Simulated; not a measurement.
# P2ZrH2O6Mo, PBE +U: a self-consistent calculation at fixed positions

Program: an electronic-structure code (development build), plane waves with its own PAW datasets. The cell is a crystal's, with a point defect. It was generated, and needn't be a real material.

## Input

Lengths are in Å, energies in eV and positions fractional. Keys for the starting density, mixing and convergence are left out.

```yaml
crystal:
  lattice:
    - [5.627741, -0.106204, 0.006016]
    - [-2.905846, 5.029425, 0.018665]
    - [0.006195, 0.025769, 5.855881]
  atoms:
    - { symbol: P, position: [0.331457, 0.675804, 0.32122] }
    - { symbol: P, position: [0.657058, 0.331398, 0.669478] }
    - { symbol: Zr, position: [0.996012, 0.963655, 0.014891] }
    - { symbol: H, position: [0.363894, 0.667602, 0.526603] }
    - { symbol: H, position: [0.705991, 0.345472, 0.436458] }
    - { symbol: O, position: [0.179854, 0.831003, 0.194553] }
    - { symbol: O, position: [0.182553, 0.380457, 0.184367] }
    - { symbol: O, position: [0.655203, 0.841846, 0.202094] }
    - { symbol: O, position: [0.812152, 0.155524, 0.759831] }
    - { symbol: O, position: [0.854508, 0.675717, 0.775239] }
    - { symbol: O, position: [0.337486, 0.184094, 0.779857] }
    - { symbol: Mo, position: [0.718408, 0.302221, 0.166332], spin: 2.0 }
kpoints:
  mp_grid: { grid: [4, 4, 3], shift: [0.0, 0.5, 0.5] }
magnetization:
  spin_polarized: true
scf:
  occupations: { method: fermi_dirac, width: 0.0383 }
hamiltonian:
  pseudopotentials: { kind: paw }
  xc: pbe
  hubbard:
    sites: [{ species: Mo, l: d, u_eff: 2.93 }]
    projectors: all-electron-ortho-atomic
basis:
  ecutwfc: 420
```

## Result

- Free energy: -14083.1939 eV per cell, -1173.5995 eV per atom (its zero depends on the PAW datasets)
- Energy extrapolated to zero smearing: -14083.1893 eV per cell
- Valence electrons: 74
- k-points at the start of the run: 24
- Spin: collinear
- Total spin moment of the cell: about 4.1 μB

Electrons near each atom are the smooth valence density's integral over a sphere (radii in Å: P 1.39, Zr 1.40, H 0.66, O 0.95, Mo 1.40). The spheres may overlap, only waves up to 11 Å⁻¹ are summed, and the values aren't ionic charges. The spin moments are the program's own, from other spheres that don't overlap.

| Atom | Electrons | Spin moment, μB |
|---|---|---|
| P 1 | 6.75 | -0.01 |
| P 2 | 6.24 | 0.01 |
| Zr 3 | 10.47 | -0.04 |
| H 4 | 0.89 | -0.01 |
| H 5 | 0.91 | 0.03 |
| O 6 | 5.84 | 0.01 |
| O 7 | 5.73 | 0.02 |
| O 8 | 5.80 | 0.02 |
| O 9 | 5.65 | 0.04 |
| O 10 | 5.67 | 0.04 |
| O 11 | 5.74 | 0.01 |
| Mo 12 | 12.53 | 1.34 |

Eigenvalues of the Hubbard occupation matrices (spin up; spin down):

- Mo 12 4d: 0.83 0.95 0.95 0.95 0.98; 0.04 0.04 0.07 0.09 0.25

Long-wave Fourier components of the smooth valence density, as its integral over the cell times exp(-iG·r), in electrons:

| h k l | d, Å | Re | Im |
|---|---|---|---|
| 0 0 1 | 5.856 | 18.3 | -10.3 |
| 1 -1 0 | 4.976 | -1.79 | -6.44 |
| 0 1 0 | 4.974 | 5.49 | -7.47 |
| 1 0 0 | 4.820 | 6.58 | 10.3 |
| 0 1 1 | 3.807 | 12.6 | 1.35 |
| 1 -1 -1 | 3.796 | -2.54 | -11.6 |
| 1 -1 1 | 3.788 | 13.9 | 5.23 |
| 0 1 -1 | 3.774 | 2.71 | -4.89 |
| 1 0 1 | 3.733 | 4.85 | 4.46 |
| 1 0 -1 | 3.710 | 12.5 | 0.58 |
| 0 0 2 | 2.928 | -21.2 | -12.4 |
| 1 -2 0 | 2.904 | 6.62 | -7.24 |
| 2 -1 0 | 2.812 | 5.45 | -8.37 |
| 1 1 0 | 2.811 | 8.09 | 3.76 |

This state isn't known to be the ground state.
